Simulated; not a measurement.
# BrYbBi2O4, a composed functional: a self-consistent calculation at fixed positions

Program: an electronic-structure code (development build), plane waves with its own PAW datasets. The cell is a known structure type with other elements put in, at an estimated volume. It was generated, and needn't be a real material.

## Input

Lengths are in Å, energies in eV and positions fractional. Keys for the starting density, mixing and convergence are left out.

```yaml
crystal:
  lattice:
    - [3.789271, 0.0, 0.0]
    - [0.0, 3.789271, 0.0]
    - [0.0, 0.0, 9.336764]
  atoms:
    - { symbol: Br, position: [0.0, 0.0, 0.5] }
    - { symbol: Yb, position: [0.0, 0.0, 0.0] }
    - { symbol: Bi, position: [0.5, 0.5, 0.7429] }
    - { symbol: Bi, position: [0.5, 0.5, 0.2571] }
    - { symbol: O, position: [0.5, 0.0, 0.862] }
    - { symbol: O, position: [0.0, 0.5, 0.862] }
    - { symbol: O, position: [0.5, 0.0, 0.138] }
    - { symbol: O, position: [0.0, 0.5, 0.138] }
kpoints:
  mp_grid: { grid: [5, 5, 2], shift: [0.5, 0.5, 0.0] }
magnetization:
  spin_polarized: false
scf:
  occupations: { method: fermi_dirac }
  lower_state_search: "off"
hamiltonian:
  pseudopotentials: { kind: paw }
  xc:
    exchange: { pbe: { weight: 1.0, kappa: 0.999, mu: 0.2316 } }
    correlation: pbesol
basis:
  ecutwfc: 420
```

## Result

- Free energy: -43795.3198 eV per cell, -5474.4150 eV per atom (its zero depends on the PAW datasets)
- Energy extrapolated to zero smearing: -43795.1913 eV per cell
- Valence electrons: 85
- k-points at the start of the run: 12
- Spin: not polarised

Electrons near each atom are the smooth valence density's integral over a sphere (radii in Å: Br 1.40, Yb 1.40, Bi 1.40, O 0.95). The spheres may overlap, only waves up to 11 Å⁻¹ are summed, and the values aren't ionic charges.

| Atom | Electrons |
|---|---|
| Br 1 | 6.08 |
| Yb 2 | 22.24 |
| Bi 3 | 12.81 |
| Bi 4 | 12.81 |
| O 5 | 5.75 |
| O 6 | 5.75 |
| O 7 | 5.75 |
| O 8 | 5.75 |

Long-wave Fourier components of the smooth valence density, as its integral over the cell times exp(-iG·r), in electrons:

| h k l | d, Å | Re | Im |
|---|---|---|---|
| 0 0 1 | 9.337 | 30.3 | 0.00 |
| 0 0 2 | 4.668 | -0.50 | 0.00 |
| 0 1 0 | 3.789 | 3.34 | 0.00 |
| 1 0 0 | 3.789 | 3.34 | 0.00 |
| 0 1 1 | 3.511 | 15.1 | 0.00 |
| 0 1 -1 | 3.511 | 15.1 | 0.00 |
| 1 0 1 | 3.511 | 15.1 | 0.00 |
| 1 0 -1 | 3.511 | 15.1 | 0.00 |
| 0 0 3 | 3.112 | -0.04 | 0.00 |
| 0 1 2 | 2.942 | 34.3 | 0.00 |
| 0 1 -2 | 2.942 | 34.3 | 0.00 |
| 1 0 2 | 2.942 | 34.3 | 0.00 |
| 1 0 -2 | 2.942 | 34.3 | 0.00 |
| 1 1 0 | 2.679 | 14.5 | 0.00 |

This state isn't known to be the ground state.
